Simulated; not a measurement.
# Lu2Si4N2, HSE06: a self-consistent calculation at fixed positions

Program: an electronic-structure code (development build), plane waves with its own PAW datasets. The cell is a known structure type with other elements put in, at an estimated volume. It was generated, and needn't be a real material.

## Input

Lengths are in Å, energies in eV and positions fractional. Keys for the starting density, mixing and convergence are left out.

```yaml
crystal:
  lattice:
    - [3.831547, 0.0, 0.0]
    - [1.915773, -7.820955, 0.0]
    - [0.0, 0.0, -3.794517]
  atoms:
    - { symbol: Lu, position: [0.108, 0.784, 0.75] }
    - { symbol: Lu, position: [0.892, 0.216, 0.25] }
    - { symbol: Si, position: [0.2534, 0.4932, 0.25] }
    - { symbol: Si, position: [0.7466, 0.5068, 0.75] }
    - { symbol: Si, position: [0.4581, 0.0838, 0.75] }
    - { symbol: Si, position: [0.5419, 0.9162, 0.25] }
    - { symbol: "N", position: [0.6801, 0.6398, 0.25] }
    - { symbol: "N", position: [0.3199, 0.3602, 0.75] }
kpoints:
  mp_grid: { grid: [3, 1, 3], shift: [0, 0, 0] }
magnetization:
  spin_polarized: false
scf:
  occupations: { method: fermi_dirac }
hamiltonian:
  pseudopotentials: { kind: paw }
  xc: hse06
basis:
  ecutwfc: 420
```

## Result

The hybrid ran on the mesh above. Its free energy and density were then corrected to a 5×3×5 mesh, by adding the change that a PBE run showed between the two meshes.

- Free energy: -32773.0212 eV per cell, -4096.6277 eV per atom (its zero depends on the PAW datasets)
- Valence electrons: 76
- k-points at the start of the run: 4
- Spin: not polarised

Electrons near each atom are the smooth valence density's integral over a sphere (radii in Å: Lu 1.40, Si 1.40, N 1.02). The spheres may overlap, only waves up to 11 Å⁻¹ are summed, and the values aren't ionic charges.

| Atom | Electrons |
|---|---|
| Lu 1 | 23.02 |
| Lu 2 | 23.02 |
| Si 3 | 3.59 |
| Si 4 | 3.59 |
| Si 5 | 3.72 |
| Si 6 | 3.72 |
| N 7 | 4.71 |
| N 8 | 4.71 |

Long-wave Fourier components of the smooth valence density, as its integral over the cell times exp(-iG·r), in electrons:

| h k l | d, Å | Re | Im |
|---|---|---|---|
| 0 1 0 | 7.821 | 3.11 | 0.00 |
| 0 2 0 | 3.910 | -31.5 | 0.00 |
| 1 0 0 | 3.721 | 23.2 | 0.00 |
| 1 1 0 | 3.721 | 23.2 | 0.00 |
| 0 1 1 | 3.414 | -29.1 | 0.00 |
| 0 1 -1 | 3.414 | 29.1 | 0.00 |
| 1 -1 0 | 3.087 | -10.6 | 0.00 |
| 1 2 0 | 3.087 | -10.6 | 0.00 |
| 0 2 1 | 2.723 | -17.8 | 0.00 |
| 0 2 -1 | 2.723 | 17.8 | 0.00 |
| 1 0 1 | 2.657 | 24.4 | 0.00 |
| 1 0 -1 | 2.657 | -24.4 | 0.00 |
| 1 1 1 | 2.657 | -24.4 | 0.00 |
| 1 1 -1 | 2.657 | 24.4 | 0.00 |

This state isn't known to be the ground state.
